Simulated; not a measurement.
# YCl6LiCs2, r2SCAN: a self-consistent calculation at fixed positions

Program: an electronic-structure code (development build), plane waves with its own PAW datasets. The cell is strained, with displaced atoms. It was generated, and needn't be a real material.

## Input

Lengths are in Å, energies in eV and positions fractional. Keys for the starting density, mixing and convergence are left out.

```yaml
crystal:
  lattice:
    - [-0.070324, 5.138395, 5.145887]
    - [5.037466, -0.011516, 5.087079]
    - [5.059549, 5.10167, -0.033599]
  atoms:
    - { symbol: "Y", position: [0.007692, 0.012061, 0.01519] }
    - { symbol: Cl, position: [0.737181, 0.268994, 0.243859] }
    - { symbol: Cl, position: [0.257877, 0.743221, 0.231233] }
    - { symbol: Cl, position: [0.246432, 0.776846, 0.726093] }
    - { symbol: Cl, position: [0.722287, 0.280268, 0.743057] }
    - { symbol: Cl, position: [0.244712, 0.256671, 0.719342] }
    - { symbol: Cl, position: [0.770585, 0.755264, 0.216402] }
    - { symbol: Li, position: [0.497615, 0.50286, 0.472003] }
    - { symbol: Cs, position: [0.242484, 0.230058, 0.249103] }
    - { symbol: Cs, position: [0.789117, 0.766484, 0.713509] }
kpoints:
  mp_grid: { grid: [3, 3, 3], shift: [0.5, 0.0, 0.0] }
magnetization:
  spin_polarized: false
scf:
  occupations: { method: fermi_dirac, width: 0.017 }
  lower_state_search: "off"
hamiltonian:
  pseudopotentials: { kind: paw }
  xc: r2scan
basis:
  ecutwfc: 500
```

## Result

- Free energy: -21961.6599 eV per cell, -2196.1660 eV per atom (its zero depends on the PAW datasets)
- Energy extrapolated to zero smearing: -21961.6599 eV per cell
- Valence electrons: 74
- k-points at the start of the run: 14
- Spin: not polarised

Electrons near each atom are the smooth valence density's integral over a sphere (radii in Å: Y 1.40, Cl 1.28, Li 1.40, Cs 1.40). The spheres may overlap, only waves up to 11 Å⁻¹ are summed, and the values aren't ionic charges.

| Atom | Electrons |
|---|---|
| Y 1 | 8.97 |
| Cl 2 | 6.32 |
| Cl 3 | 6.34 |
| Cl 4 | 6.27 |
| Cl 5 | 6.25 |
| Cl 6 | 6.30 |
| Cl 7 | 6.29 |
| Li 8 | 2.68 |
| Cs 9 | 6.69 |
| Cs 10 | 6.69 |

Long-wave Fourier components of the smooth valence density, as its integral over the cell times exp(-iG·r), in electrons:

| h k l | d, Å | Re | Im |
|---|---|---|---|
| 1 0 0 | 5.969 | 7.34 | -0.73 |
| 0 0 1 | 5.912 | 4.57 | -1.24 |
| 0 1 0 | 5.878 | 6.43 | -0.53 |
| 1 1 1 | 5.860 | 5.29 | -1.99 |
| 1 1 0 | 5.133 | 10.1 | -0.18 |
| 1 0 1 | 5.126 | 9.43 | 0.80 |
| 0 1 1 | 5.083 | 9.36 | -0.04 |
| 1 0 -1 | 3.645 | 7.34 | 0.68 |
| 2 1 1 | 3.635 | 7.15 | -3.17 |
| 1 -1 0 | 3.626 | 7.91 | -3.71 |
| 0 1 -1 | 3.618 | 7.34 | 0.31 |
| 1 1 2 | 3.592 | 6.69 | 0.48 |
| 1 2 1 | 3.579 | 6.90 | -0.67 |
| 2 1 0 | 3.114 | -1.60 | -0.34 |

This state isn't known to be the ground state.
